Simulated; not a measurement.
# MnCd2Sb2, PBE: a self-consistent calculation at fixed positions

Program: an electronic-structure code (development build), plane waves with its own PAW datasets. The cell is a known structure type with other elements put in, at an estimated volume. It was generated, and needn't be a real material.

## Input

Lengths are in Å, energies in eV and positions fractional. Keys for the starting density, mixing and convergence are left out.

```yaml
crystal:
  lattice:
    - [2.276628, 3.943232, 0.0]
    - [-2.276628, 3.943232, 0.0]
    - [0.0, 0.0, 7.563298]
  atoms:
    - { symbol: Mn, position: [0.0, 0.0, 0.0] }
    - { symbol: Cd, position: [0.3333, 0.3334, 0.6308] }
    - { symbol: Cd, position: [0.6667, 0.6666, 0.3692] }
    - { symbol: Sb, position: [0.3333, 0.3334, 0.2508] }
    - { symbol: Sb, position: [0.6667, 0.6666, 0.7492] }
kpoints:
  mp_grid: { grid: [5, 5, 3], shift: [0.0, 0.0, 0.0] }
magnetization:
  spin_polarized: false
scf:
  occupations: { method: fermi_dirac }
  lower_state_search: "off"
hamiltonian:
  pseudopotentials: { kind: paw }
  xc: pbe
basis:
  ecutwfc: 420
```

## Result

- Free energy: -33372.4621 eV per cell, -6674.4924 eV per atom (its zero depends on the PAW datasets)
- Energy extrapolated to zero smearing: -33372.2573 eV per cell
- Valence electrons: 85
- k-points at the start of the run: 24
- Spin: not polarised

Electrons near each atom are the smooth valence density's integral over a sphere (radii in Å: Mn 1.40, Cd 1.40, Sb 1.40). The spheres may overlap, only waves up to 11 Å⁻¹ are summed, and the values aren't ionic charges.

| Atom | Electrons |
|---|---|
| Mn 1 | 13.77 |
| Cd 2 | 18.82 |
| Cd 3 | 18.82 |
| Sb 4 | 13.14 |
| Sb 5 | 13.14 |

Long-wave Fourier components of the smooth valence density, as its integral over the cell times exp(-iG·r), in electrons:

| h k l | d, Å | Re | Im |
|---|---|---|---|
| 0 0 1 | 7.563 | -11.4 | 0.00 |
| 0 1 0 | 3.943 | -14.5 | 0.00 |
| 1 1 0 | 3.943 | -14.5 | 0.00 |
| 1 0 0 | 3.943 | -14.5 | 0.00 |
| 0 0 2 | 3.782 | -11.6 | 0.00 |
| 0 1 1 | 3.497 | 22.7 | 0.00 |
| 0 1 -1 | 3.497 | 19.9 | 0.00 |
| 1 0 1 | 3.497 | 22.7 | 0.00 |
| 1 0 -1 | 3.497 | 19.9 | 0.00 |
| 1 1 1 | 3.497 | 19.9 | 0.00 |
| 1 1 -1 | 3.497 | 22.7 | 0.00 |
| 0 1 2 | 2.729 | -2.70 | 0.00 |
| 0 1 -2 | 2.729 | 40.3 | 0.00 |
| 1 0 2 | 2.729 | -2.71 | 0.00 |

This state isn't known to be the ground state.
